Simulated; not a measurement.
# ScO2Cu, PBE0: a self-consistent calculation at fixed positions

Program: an electronic-structure code (development build), plane waves with its own PAW datasets. The cell is strained, with displaced atoms. It was generated, and needn't be a real material.

## Input

Lengths are in Å, energies in eV and positions fractional. Keys for the starting density, mixing and convergence are left out.

```yaml
crystal:
  lattice:
    - [1.616547, 2.767154, 0.029325]
    - [-1.668816, 2.797331, -0.031135]
    - [-1.544287, 0.940648, 5.678371]
  atoms:
    - { symbol: Sc, position: [0.431324, 0.998064, 0.497286], spin: 0.0 }
    - { symbol: O, position: [0.144241, 0.785877, 0.333429], spin: 0.0 }
    - { symbol: O, position: [0.972296, 0.170779, 0.721626], spin: 0.0 }
    - { symbol: Cu, position: [0.956212, 0.905938, 0.043466], spin: 1.0 }
kpoints:
  mp_grid: { grid: [4, 4, 2], shift: [0, 0, 0] }
magnetization:
  spin_polarized: true
scf:
  occupations: { method: cold, width: 0.2435 }
hamiltonian:
  pseudopotentials: { kind: paw }
  xc: pbe0
basis:
  ecutwfc: 420
```

## Result

The hybrid ran on the mesh above. Its free energy and density were then corrected to a 6×7×3 mesh, by adding the change that a PBE run showed between the two meshes.

- Free energy: -9898.7379 eV per cell, -2474.6845 eV per atom (its zero depends on the PAW datasets)
- Valence electrons: 42
- k-points at the start of the run: 20
- Spin: collinear, with every site's spin moment under 0.01 μB

Electrons near each atom are the smooth valence density's integral over a sphere (radii in Å: Sc 1.40, O 0.95, Cu 1.40). The spheres may overlap, only waves up to 11 Å⁻¹ are summed, and the values aren't ionic charges.

| Atom | Electrons |
|---|---|
| Sc 1 | 10.26 |
| O 2 | 5.92 |
| O 3 | 5.72 |
| Cu 4 | 19.19 |

Long-wave Fourier components of the smooth valence density, as its integral over the cell times exp(-iG·r), in electrons:

| h k l | d, Å | Re | Im |
|---|---|---|---|
| 0 0 1 | 5.706 | 3.99 | -4.10 |
| 0 0 2 | 2.853 | 11.9 | -4.99 |
| 0 1 1 | 2.797 | 14.0 | 3.97 |
| 1 0 0 | 2.782 | 15.1 | -1.35 |
| 1 1 0 | 2.746 | 10.3 | 6.60 |
| 0 1 0 | 2.731 | 20.3 | 8.25 |
| 1 1 1 | 2.646 | 18.7 | 9.10 |
| 1 0 -1 | 2.641 | 18.3 | 9.10 |
| 1 0 1 | 2.381 | 12.5 | 5.24 |
| 0 1 2 | 2.338 | 11.4 | 2.11 |
| 1 1 -1 | 2.333 | 3.55 | 14.1 |
| 0 1 -1 | 2.226 | -3.40 | 7.36 |
| 1 1 2 | 2.159 | 1.92 | 5.46 |
| 1 0 -2 | 2.137 | -2.48 | 7.33 |

This state isn't known to be the ground state.
